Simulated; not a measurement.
# Si2Tm, PBE: a self-consistent calculation at fixed positions

Program: an electronic-structure code (development build), plane waves with its own PAW datasets. The cell matches entry 4344491 of the Crystallography Open Database, at 1.030 times its volume per atom.

## Input

Lengths are in Å, energies in eV and positions fractional. Keys for the starting density, mixing and convergence are left out.

```yaml
crystal:
  lattice:
    - [3.807858, 0.0, 0.0]
    - [-1.903929, 3.297706, 0.0]
    - [0.0, 0.0, 4.11087]
  atoms:
    - { symbol: Si, position: [0.3333, 0.6667, 0.5] }
    - { symbol: Si, position: [0.6666, 0.3333, 0.5] }
    - { symbol: Tm, position: [0.0, 0.0, 0.0] }
kpoints:
  mp_grid: { grid: [6, 6, 5], shift: [0.0, 0.0, 0.0] }
magnetization:
  spin_polarized: false
scf:
  occupations: { method: fermi_dirac }
  lower_state_search: "off"
hamiltonian:
  pseudopotentials: { kind: paw }
  xc: pbe
basis:
  ecutwfc: 420
```

## Result

- Free energy: -14184.3114 eV per cell, -4728.1038 eV per atom (its zero depends on the PAW datasets)
- Energy extrapolated to zero smearing: -14184.1753 eV per cell
- Valence electrons: 31
- k-points at the start of the run: 39
- Spin: not polarised

Electrons near each atom are the smooth valence density's integral over a sphere (radii in Å: Si 1.40, Tm 1.40). The spheres may overlap, only waves up to 11 Å⁻¹ are summed, and the values aren't ionic charges.

| Atom | Electrons |
|---|---|
| Si 1 | 3.98 |
| Si 2 | 3.98 |
| Tm 3 | 21.03 |

Long-wave Fourier components of the smooth valence density, as its integral over the cell times exp(-iG·r), in electrons:

| h k l | d, Å | Re | Im |
|---|---|---|---|
| 0 0 1 | 4.111 | 14.3 | 0.00 |
| 0 1 0 | 3.298 | 15.2 | 0.00 |
| 1 0 0 | 3.298 | 15.2 | 0.00 |
| 1 -1 0 | 3.298 | 15.2 | 0.00 |
| 0 1 1 | 2.572 | 14.9 | 0.00 |
| 0 1 -1 | 2.572 | 14.9 | 0.00 |
| 1 0 1 | 2.572 | 14.9 | 0.00 |
| 1 0 -1 | 2.572 | 14.9 | 0.00 |
| 1 -1 1 | 2.572 | 14.9 | 0.00 |
| 1 -1 -1 | 2.572 | 14.9 | 0.00 |
| 0 0 2 | 2.055 | 12.1 | 0.00 |
| 1 1 0 | 1.904 | 10.9 | 0.00 |
| 1 -2 0 | 1.904 | 10.9 | 0.00 |
| 2 -1 0 | 1.904 | 10.9 | 0.00 |

This state isn't known to be the ground state.
